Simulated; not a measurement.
# K4Mn2Na2O8, BLYP: a self-consistent calculation at fixed positions

Program: an electronic-structure code (development build), plane waves with its own PAW datasets. The cell is a known structure type with other elements put in, at an estimated volume. It was generated, and needn't be a real material.

## Input

Lengths are in Å, energies in eV and positions fractional. Keys for the starting density, mixing and convergence are left out.

```yaml
crystal:
  lattice:
    - [5.755411, 0.0, 0.0]
    - [0.0, 5.827795, 0.0]
    - [-0.300026, 0.0, 7.73941]
  atoms:
    - { symbol: K, position: [0.29985, 0.25, 0.50484] }
    - { symbol: K, position: [0.70015, 0.75, 0.49516] }
    - { symbol: K, position: [0.85438, 0.25, 0.82005] }
    - { symbol: K, position: [0.14562, 0.75, 0.17995] }
    - { symbol: Mn, position: [0.78706, 0.25, 0.25549] }
    - { symbol: Mn, position: [0.21294, 0.75, 0.74451] }
    - { symbol: Na, position: [0.3668, 0.25, 0.0259] }
    - { symbol: Na, position: [0.6332, 0.75, 0.9741] }
    - { symbol: O, position: [0.7983, 0.25, 0.4681] }
    - { symbol: O, position: [0.2017, 0.75, 0.5319] }
    - { symbol: O, position: [0.0524, 0.25, 0.1793] }
    - { symbol: O, position: [0.9476, 0.75, 0.8207] }
    - { symbol: O, position: [0.6402, 0.0223, 0.1813] }
    - { symbol: O, position: [0.3598, 0.5223, 0.8187] }
    - { symbol: O, position: [0.3598, 0.9777, 0.8187] }
    - { symbol: O, position: [0.6402, 0.4777, 0.1813] }
kpoints:
  mp_grid: { grid: [3, 3, 3], shift: [0.5, 0.0, 0.5] }
magnetization:
  spin_polarized: false
scf:
  occupations: { method: gaussian, width: 0.0183 }
  lower_state_search: "off"
hamiltonian:
  pseudopotentials: { kind: paw }
  xc: blyp
basis:
  ecutwfc: 420
```

## Result

- Free energy: -21528.0551 eV per cell, -1345.5034 eV per atom (its zero depends on the PAW datasets)
- Energy extrapolated to zero smearing: -21528.0526 eV per cell
- Valence electrons: 132
- k-points at the start of the run: 10
- Spin: not polarised

Electrons near each atom are the smooth valence density's integral over a sphere (radii in Å: K 1.40, Mn 1.40, Na 1.40, O 0.95). The spheres may overlap, only waves up to 11 Å⁻¹ are summed, and the values aren't ionic charges.

| Atom | Electrons |
|---|---|
| K 1 | 7.84 |
| K 2 | 7.84 |
| K 3 | 7.83 |
| K 4 | 7.83 |
| Mn 5 | 17.85 |
| Mn 6 | 17.85 |
| Na 7 | 8.57 |
| Na 8 | 8.57 |
| O 9 | 5.71 |
| O 10 | 5.71 |
| O 11 | 5.72 |
| O 12 | 5.72 |
| O 13 | 5.72 |
| O 14 | 5.72 |
| O 15 | 5.72 |
| O 16 | 5.72 |

Long-wave Fourier components of the smooth valence density, as its integral over the cell times exp(-iG·r), in electrons:

| h k l | d, Å | Re | Im |
|---|---|---|---|
| 0 0 1 | 7.739 | 9.82 | 0.00 |
| 1 0 0 | 5.751 | -0.61 | 0.00 |
| 1 0 -1 | 4.704 | -34.6 | 0.00 |
| 0 1 1 | 4.655 | -29.5 | 0.00 |
| 0 1 -1 | 4.655 | 29.5 | 0.00 |
| 1 0 1 | 4.533 | 19.8 | 0.00 |
| 1 1 0 | 4.093 | 18.8 | 0.00 |
| 1 -1 0 | 4.093 | -18.8 | 0.00 |
| 0 0 2 | 3.870 | -15.2 | 0.00 |
| 1 1 -1 | 3.660 | -1.15 | 0.00 |
| 1 -1 -1 | 3.660 | 1.15 | 0.00 |
| 1 1 1 | 3.578 | -11.0 | 0.00 |
| 1 -1 1 | 3.578 | 11.0 | 0.00 |
| 1 0 -2 | 3.270 | -9.66 | 0.00 |

This state isn't known to be the ground state.
